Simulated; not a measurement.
# Ni6Pb4As2, LDA: a self-consistent calculation at fixed positions

Program: an electronic-structure code (development build), plane waves with its own PAW datasets. The cell is a known structure type with other elements put in, then strained and with its atoms displaced. It was generated, and needn't be a real material.

## Input

Lengths are in Å, energies in eV and positions fractional. Keys for the starting density, mixing and convergence are left out.

```yaml
crystal:
  lattice:
    - [5.870706, 3.525357, 0.031532]
    - [5.801288, -3.405392, -0.099817]
    - [0.033449, -0.111191, -5.67832]
  atoms:
    - { symbol: Ni, position: [0.944988, 0.061223, 0.971508] }
    - { symbol: Ni, position: [0.043703, 0.944511, 0.481122] }
    - { symbol: Pb, position: [0.661933, 0.986957, 0.701501] }
    - { symbol: Pb, position: [0.375104, 0.981944, 0.179984] }
    - { symbol: Pb, position: [0.998446, 0.356967, 0.711029] }
    - { symbol: Pb, position: [0.964756, 0.662251, 0.155794] }
    - { symbol: As, position: [0.275918, 0.712827, 0.788494] }
    - { symbol: As, position: [0.731261, 0.280089, 0.299852] }
    - { symbol: Ni, position: [0.41884, 0.334835, 0.99447] }
    - { symbol: Ni, position: [0.598945, 0.646482, 0.504317] }
    - { symbol: Ni, position: [0.661254, 0.560988, 0.007145] }
    - { symbol: Ni, position: [0.345842, 0.413152, 0.500015] }
kpoints:
  mp_grid: { grid: [3, 3, 3], shift: [0.5, 0.0, 0.5] }
magnetization:
  spin_polarized: false
scf:
  occupations: { method: fermi_dirac }
  lower_state_search: "off"
hamiltonian:
  pseudopotentials: { kind: paw }
  xc: lda
basis:
  ecutwfc: 420
```

## Result

- Free energy: -90595.8866 eV per cell, -7549.6572 eV per atom (its zero depends on the PAW datasets)
- Energy extrapolated to zero smearing: -90595.7725 eV per cell
- Valence electrons: 194
- k-points at the start of the run: 14
- Spin: not polarised

Electrons near each atom are the smooth valence density's integral over a sphere (radii in Å: Ni 1.38, Pb 1.40, As 1.40). The spheres may overlap, only waves up to 11 Å⁻¹ are summed, and the values aren't ionic charges.

| Atom | Electrons |
|---|---|
| Ni 1 | 17.59 |
| Ni 2 | 17.55 |
| Pb 3 | 12.05 |
| Pb 4 | 12.04 |
| Pb 5 | 12.09 |
| Pb 6 | 12.05 |
| As 7 | 14.14 |
| As 8 | 14.18 |
| Ni 9 | 17.44 |
| Ni 10 | 17.48 |
| Ni 11 | 17.62 |
| Ni 12 | 17.36 |

Long-wave Fourier components of the smooth valence density, as its integral over the cell times exp(-iG·r), in electrons:

| h k l | d, Å | Re | Im |
|---|---|---|---|
| 1 0 0 | 6.011 | -9.70 | 7.54 |
| 0 1 0 | 5.903 | -12.9 | -1.13 |
| 1 1 0 | 5.835 | 35.0 | 0.22 |
| 0 0 1 | 5.675 | 3.95 | 3.69 |
| 1 0 -1 | 4.184 | -8.58 | 5.07 |
| 0 1 1 | 4.173 | -5.77 | -10.3 |
| 1 1 1 | 4.093 | -5.67 | 0.00 |
| 1 0 1 | 4.071 | 9.97 | 10.6 |
| 1 1 -1 | 4.043 | 0.94 | -1.72 |
| 0 1 -1 | 4.013 | 5.65 | -8.93 |
| 1 -1 0 | 3.463 | 34.7 | -2.66 |
| 2 1 0 | 3.422 | 47.1 | -0.01 |
| 1 2 0 | 3.362 | 39.3 | 1.94 |
| 1 -1 -1 | 3.008 | 26.9 | -15.5 |

This state isn't known to be the ground state.
